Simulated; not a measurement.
# O8La4AuLi, PBE: a self-consistent calculation at fixed positions

Program: an electronic-structure code (development build), plane waves with its own PAW datasets. The cell is disordered. It was generated, and needn't be a real material.

## Input

Lengths are in Å, energies in eV and positions fractional. Keys for the starting density, mixing and convergence are left out.

```yaml
crystal:
  lattice:
    - [5.649224, -1.408293, -0.600118]
    - [-0.458624, 6.351166, 0.858621]
    - [-0.420991, -0.007336, 6.317381]
  atoms:
    - { symbol: O, position: [0.428095, 0.235037, 0.120462] }
    - { symbol: O, position: [0.421168, 0.918209, 0.292414] }
    - { symbol: O, position: [0.343629, 0.775315, 0.599028] }
    - { symbol: O, position: [0.033851, 0.044504, 0.669064] }
    - { symbol: La, position: [0.353154, 0.510262, 0.33456] }
    - { symbol: La, position: [0.77386, 0.239618, 0.407445] }
    - { symbol: La, position: [0.761884, 0.663508, 0.758339] }
    - { symbol: La, position: [0.181978, 0.407398, 0.829969] }
    - { symbol: Au, position: [0.201211, 0.952378, 0.982605] }
    - { symbol: O, position: [0.961027, 0.9751, 0.279425] }
    - { symbol: O, position: [0.28828, 0.074156, 0.561984] }
    - { symbol: O, position: [0.86139, 0.701606, 0.365266] }
    - { symbol: O, position: [0.496321, 0.21594, 0.798521] }
    - { symbol: Li, position: [0.602878, 0.884867, 0.049385] }
kpoints:
  mp_grid: { grid: [4, 3, 3], shift: [0.0, 0.0, 0.5] }
magnetization:
  spin_polarized: false
scf:
  occupations: { method: fermi_dirac, width: 0.0564 }
  lower_state_search: "off"
hamiltonian:
  pseudopotentials: { kind: paw }
  xc: pbe
basis:
  ecutwfc: 420
```

## Result

- Free energy: -42882.9790 eV per cell, -3063.0699 eV per atom (its zero depends on the PAW datasets)
- Energy extrapolated to zero smearing: -42882.9211 eV per cell
- Valence electrons: 114
- k-points at the start of the run: 19
- Spin: not polarised

Electrons near each atom are the smooth valence density's integral over a sphere (radii in Å: O 0.95, La 1.40, Au 1.40, Li 1.40). The spheres may overlap, only waves up to 11 Å⁻¹ are summed, and the values aren't ionic charges.

| Atom | Electrons |
|---|---|
| O 1 | 5.61 |
| O 2 | 5.52 |
| O 3 | 5.44 |
| O 4 | 5.59 |
| La 5 | 8.32 |
| La 6 | 8.24 |
| La 7 | 8.29 |
| La 8 | 8.39 |
| Au 9 | 18.00 |
| O 10 | 5.41 |
| O 11 | 5.33 |
| O 12 | 5.44 |
| O 13 | 5.43 |
| Li 14 | 2.91 |

Long-wave Fourier components of the smooth valence density, as the integral over the cell of the density times exp(-iG·r), in electrons:

| h k l | d, Å | Re | Im |
|---|---|---|---|
| 0 0 1 | 6.218 | -0.59 | 1.44 |
| 0 1 0 | 6.062 | 20.7 | 0.98 |
| 1 0 0 | 5.497 | -2.32 | -22.7 |
| 1 -1 0 | 4.879 | 8.81 | -19.8 |
| 0 1 1 | 4.549 | 9.88 | -4.15 |
| 1 0 -1 | 4.414 | -6.16 | -17.7 |
| 1 -1 -1 | 4.245 | -1.09 | -17.4 |
| 0 1 -1 | 4.159 | 5.96 | 1.18 |
| 1 0 1 | 3.875 | 4.65 | -8.58 |
| 1 1 0 | 3.567 | 3.84 | -7.71 |
| 1 -1 1 | 3.530 | 6.90 | -8.57 |
| 1 1 -1 | 3.138 | -9.54 | 4.21 |
| 0 0 2 | 3.109 | -3.54 | 8.33 |
| 1 -2 0 | 3.081 | 0.38 | -19.2 |

This state isn't known to be the ground state.
